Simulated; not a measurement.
# Mo8N4, PBE: a self-consistent calculation at fixed positions

Program: an electronic-structure code (development build), plane waves with its own PAW datasets. The cell is a slab in vacuum. It was generated, and needn't be a real material.

## Input

Lengths are in Å, energies in eV and positions fractional. Keys for the starting density, mixing and convergence are left out.

```yaml
crystal:
  lattice:
    - [3.08038, 0.0, 0.0]
    - [-0.00433, 3.09621, 0.0]
    - [0.0, 0.0, 31.51589]
  atoms:
    - { symbol: Mo, position: [0.042804, 0.491265, 0.164573] }
    - { symbol: Mo, position: [0.034493, 0.4765, 0.419521] }
    - { symbol: Mo, position: [0.417212, 0.05917, 0.214781] }
    - { symbol: Mo, position: [0.452527, 0.006153, 0.477384] }
    - { symbol: Mo, position: [0.992928, 0.580536, 0.032716] }
    - { symbol: Mo, position: [0.991078, 0.460314, 0.278485] }
    - { symbol: Mo, position: [0.443766, 0.053905, 0.111541] }
    - { symbol: Mo, position: [0.446468, 0.94119, 0.355837] }
    - { symbol: "N", position: [0.994457, 0.433574, 0.092515] }
    - { symbol: "N", position: [0.893497, 0.435026, 0.340593] }
    - { symbol: "N", position: [0.454211, 0.995984, 0.03709] }
    - { symbol: "N", position: [0.523036, 0.036462, 0.286724] }
kpoints:
  mp_grid: { grid: [6, 6, 1], shift: [0.0, 0.0, 0.0] }
magnetization:
  spin_polarized: false
scf:
  occupations: { method: fermi_dirac, width: 0.0216 }
  lower_state_search: "off"
hamiltonian:
  pseudopotentials: { kind: paw }
  xc: pbe
basis:
  ecutwfc: 420
```

## Result

- Free energy: -41179.7746 eV per cell, -3431.6479 eV per atom (its zero depends on the PAW datasets)
- Energy extrapolated to zero smearing: -41179.7666 eV per cell
- Valence electrons: 132
- k-points at the start of the run: 20
- Spin: not polarised

Electrons near each atom are the smooth valence density's integral over a sphere (radii in Å: Mo 1.40, N 1.02). The spheres may overlap, only waves up to 11 Å⁻¹ are summed, and the values aren't ionic charges.

| Atom | Electrons |
|---|---|
| Mo 1 | 13.13 |
| Mo 2 | 12.56 |
| Mo 3 | 12.92 |
| Mo 4 | 12.39 |
| Mo 5 | 13.09 |
| Mo 6 | 13.13 |
| Mo 7 | 13.14 |
| Mo 8 | 12.78 |
| N 9 | 5.13 |
| N 10 | 5.01 |
| N 11 | 4.95 |
| N 12 | 5.03 |

Long-wave Fourier components of the smooth valence density, as its integral over the cell times exp(-iG·r), in electrons:

| h k l | d, Å | Re | Im |
|---|---|---|---|
| 0 0 1 | 31.516 | 2.59 | -83.6 |
| 0 0 2 | 15.758 | 0.14 | -3.41 |
| 0 0 3 | 10.505 | -0.59 | -26.7 |
| 0 0 4 | 7.879 | 0.61 | -3.35 |
| 0 0 5 | 6.303 | -3.35 | -13.9 |
| 0 0 6 | 5.253 | 5.04 | 0.57 |
| 0 0 7 | 4.502 | 0.80 | -14.5 |
| 0 0 8 | 3.939 | 2.55 | -3.16 |
| 0 0 9 | 3.502 | -1.52 | -13.8 |
| 0 0 10 | 3.152 | 0.25 | -1.68 |
| 0 1 0 | 3.096 | 0.27 | -6.36 |
| 0 1 1 | 3.081 | -13.0 | 1.47 |
| 0 1 -1 | 3.081 | 1.35 | -0.40 |
| 1 0 0 | 3.080 | 1.27 | -13.0 |

This state isn't known to be the ground state.
